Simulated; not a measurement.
# MgRh6P4, PBEsol: a self-consistent calculation at fixed positions

Program: an electronic-structure code (development build), plane waves with its own PAW datasets. The cell is a known structure type with other elements put in, then strained and with its atoms displaced. It was generated, and needn't be a real material.

## Input

Lengths are in Å, energies in eV and positions fractional. Keys for the starting density, mixing and convergence are left out.

```yaml
crystal:
  lattice:
    - [3.515792, 6.046305, 0.011575]
    - [-3.521551, 6.04963, 0.006424]
    - [0.002559, 0.005162, 3.475181]
  atoms:
    - { symbol: Mg, position: [0.008758, 0.996138, 0.005386] }
    - { symbol: Rh, position: [0.53011, 0.937827, 0.975622] }
    - { symbol: Rh, position: [0.911428, 0.537417, 0.995802] }
    - { symbol: Rh, position: [0.537297, 0.539089, 0.000436] }
    - { symbol: Rh, position: [0.197621, 0.61616, 0.504426] }
    - { symbol: Rh, position: [0.610897, 0.203536, 0.509004] }
    - { symbol: Rh, position: [0.194948, 0.197553, 0.51103] }
    - { symbol: P, position: [0.337035, 0.338711, 0.995941] }
    - { symbol: P, position: [0.814137, 0.379753, 0.485493] }
    - { symbol: P, position: [0.366842, 0.817819, 0.515513] }
    - { symbol: P, position: [0.822218, 0.807196, 0.495292] }
kpoints:
  mp_grid: { grid: [3, 3, 5], shift: [0.5, 0.5, 0.0] }
magnetization:
  spin_polarized: false
scf:
  occupations: { method: fermi_dirac, width: 0.0561 }
  lower_state_search: "off"
hamiltonian:
  pseudopotentials: { kind: paw }
  xc: pbesol
basis:
  ecutwfc: 420
```

## Result

- Free energy: -42913.2628 eV per cell, -3901.2057 eV per atom (its zero depends on the PAW datasets)
- Energy extrapolated to zero smearing: -42913.2393 eV per cell
- Valence electrons: 132
- k-points at the start of the run: 23
- Spin: not polarised

Electrons near each atom are the smooth valence density's integral over a sphere (radii in Å: Mg 1.40, Rh 1.40, P 1.39). The spheres may overlap, only waves up to 11 Å⁻¹ are summed, and the values aren't ionic charges.

| Atom | Electrons |
|---|---|
| Mg 1 | 8.98 |
| Rh 2 | 16.64 |
| Rh 3 | 16.74 |
| Rh 4 | 16.73 |
| Rh 5 | 16.75 |
| Rh 6 | 16.68 |
| Rh 7 | 16.69 |
| P 8 | 5.36 |
| P 9 | 5.35 |
| P 10 | 5.27 |
| P 11 | 5.11 |

Long-wave Fourier components of the smooth valence density, as its integral over the cell times exp(-iG·r), in electrons:

| h k l | d, Å | Re | Im |
|---|---|---|---|
| 0 1 0 | 6.085 | -10.3 | -4.27 |
| 1 0 0 | 6.080 | -10.7 | -4.07 |
| 1 1 0 | 6.048 | -8.18 | 2.34 |
| 1 -1 0 | 3.519 | -7.21 | -3.41 |
| 1 2 0 | 3.500 | -8.14 | 2.12 |
| 2 1 0 | 3.497 | -5.99 | -2.16 |
| 0 0 1 | 3.475 | 2.83 | 3.72 |
| 0 2 0 | 3.043 | 14.3 | -19.6 |
| 2 0 0 | 3.040 | 13.2 | -18.2 |
| 2 2 0 | 3.024 | 15.4 | 22.0 |
| 1 0 1 | 3.021 | -4.37 | 17.8 |
| 0 1 1 | 3.018 | -3.38 | 20.5 |
| 0 1 -1 | 3.018 | -3.83 | 17.7 |
| 1 1 1 | 3.017 | -4.99 | -22.6 |

This state isn't known to be the ground state.
